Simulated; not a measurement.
# Pb2Ti2O6, PBE +U: a self-consistent calculation at fixed positions

Program: an electronic-structure code (development build), plane waves with its own PAW datasets. The cell matches entry 2107530 of the Crystallography Open Database, at 1.004 times its volume per atom.

## Input

Lengths are in Å, energies in eV and positions fractional. Keys for the starting density, mixing and convergence are left out.

```yaml
crystal:
  lattice:
    - [3.96926996, 3.96926996, 0.0]
    - [0.0, 3.96926996, 3.96926996]
    - [3.96926996, 0.0, 3.96926996]
  atoms:
    - { symbol: Pb, position: [0.0, 0.0, 0.0] }
    - { symbol: Pb, position: [0.5, 0.5, 0.5] }
    - { symbol: Ti, position: [0.25, 0.25, 0.25] }
    - { symbol: Ti, position: [0.75, 0.75, 0.75] }
    - { symbol: O, position: [0.0, 0.5, 0.0] }
    - { symbol: O, position: [0.5, 0.0, 0.5] }
    - { symbol: O, position: [0.0, 0.0, 0.5] }
    - { symbol: O, position: [0.5, 0.5, 0.0] }
    - { symbol: O, position: [0.0, 0.5, 0.5] }
    - { symbol: O, position: [0.5, 0.0, 0.0] }
kpoints:
  mp_grid: { grid: [4, 4, 4], shift: [0.0, 0.0, 0.0] }
magnetization:
  spin_polarized: true
scf:
  occupations: { method: fermi_dirac }
hamiltonian:
  pseudopotentials: { kind: paw }
  xc: pbe
  hubbard:
    projectors: all-electron-ortho-atomic
    sites: [{ species: Ti, l: d, u_eff: 2.26 }]
basis:
  ecutwfc: 420
```

## Result

- Free energy: -32220.7926 eV per cell, -3222.0793 eV per atom (its zero depends on the PAW datasets)
- Energy extrapolated to zero smearing: -32220.7926 eV per cell
- Valence electrons: 88
- k-points at the start of the run: 8
- Spin: collinear, with every site's spin moment under 0.01 μB

Electrons near each atom are the smooth valence density's integral over a sphere (radii in Å: Pb 1.40, Ti 1.40, O 0.95). The spheres may overlap, only waves up to 11 Å⁻¹ are summed, and the values aren't ionic charges.

| Atom | Electrons |
|---|---|
| Pb 1 | 11.77 |
| Pb 2 | 11.77 |
| Ti 3 | 11.72 |
| Ti 4 | 11.72 |
| O 5 | 5.69 |
| O 6 | 5.69 |
| O 7 | 5.69 |
| O 8 | 5.69 |
| O 9 | 5.69 |
| O 10 | 5.69 |

Long-wave Fourier components of the smooth valence density, as its integral over the cell times exp(-iG·r), in electrons:

| h k l | d, Å | Re | Im |
|---|---|---|---|
| 1 1 0 | 3.969 | -8.65 | 0.00 |
| 0 1 1 | 3.969 | -8.65 | 0.00 |
| 1 0 1 | 3.969 | -8.65 | 0.00 |
| 1 2 1 | 2.807 | 18.7 | 0.00 |
| 1 -1 0 | 2.807 | 18.7 | 0.00 |
| 0 1 -1 | 2.807 | 18.7 | 0.00 |
| 1 0 -1 | 2.807 | 18.7 | 0.00 |
| 2 1 1 | 2.807 | 18.7 | 0.00 |
| 1 1 2 | 2.807 | 18.7 | 0.00 |
| 0 2 0 | 2.292 | 21.1 | 0.00 |
| 2 0 0 | 2.292 | 21.1 | 0.00 |
| 0 0 2 | 2.292 | 21.1 | 0.00 |
| 2 2 2 | 2.292 | 21.1 | 0.00 |
| 2 2 0 | 1.985 | 35.9 | 0.00 |

This state isn't known to be the ground state.
